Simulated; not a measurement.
# In, PBE: a self-consistent calculation at fixed positions

Program: an electronic-structure code (development build), plane waves with its own PAW datasets. The system is an isolated atom, molecule or cluster in a periodic box.

## Input

Lengths are in Å, energies in eV and positions fractional. Keys for the starting density, mixing and convergence are left out.

```yaml
crystal:
  lattice:
    - [7.621233, 0.0, 0.0]
    - [0.0, 9.375075, 0.0]
    - [0.0, 0.0, 8.385501]
  atoms:
    - { symbol: In, position: [0.540582, 0.898419, 0.865937] }
kpoints:
  mp_grid: { grid: [1, 1, 1], shift: [0.0, 0.0, 0.0] }
magnetization:
  spin_polarized: false
scf:
  occupations: { method: fermi_dirac }
  lower_state_search: "off"
hamiltonian:
  pseudopotentials: { kind: paw }
  xc: pbe
basis:
  ecutwfc: 420
```

## Result

- Free energy: -5595.5279 eV per cell, -5595.5279 eV per atom (its zero depends on the PAW datasets)
- Energy extrapolated to zero smearing: -5595.3953 eV per cell
- Valence electrons: 13
- k-points at the start of the run: 1
- Spin: not polarised

Electrons near each atom are the smooth valence density's integral over a sphere (radii in Å: In 1.40). The spheres may overlap, only waves up to 11 Å⁻¹ are summed, and the values aren't ionic charges.

| Atom | Electrons |
|---|---|
| In 1 | 11.24 |

Long-wave Fourier components of the smooth valence density, as its integral over the cell times exp(-iG·r), in electrons:

| h k l | d, Å | Re | Im |
|---|---|---|---|
| 0 1 0 | 9.375 | 9.67 | 7.17 |
| 0 0 1 | 8.386 | 7.90 | 8.85 |
| 1 0 0 | 7.621 | -11.3 | 2.95 |
| 0 1 1 | 6.250 | 1.00 | 11.0 |
| 0 1 -1 | 6.250 | 10.9 | -2.25 |
| 1 1 0 | 5.914 | -10.2 | -4.09 |
| 1 -1 0 | 5.914 | -6.86 | 8.52 |
| 1 0 1 | 5.640 | -8.99 | -5.98 |
| 1 0 -1 | 5.640 | -4.92 | 9.61 |
| 1 1 1 | 4.833 | -3.44 | -9.56 |
| 1 1 -1 | 4.833 | -9.11 | 4.50 |
| 1 -1 1 | 4.833 | -10.1 | 0.52 |
| 1 -1 -1 | 4.833 | 1.67 | 10.0 |
| 0 2 0 | 4.688 | 2.88 | 9.51 |

This state isn't known to be the ground state.
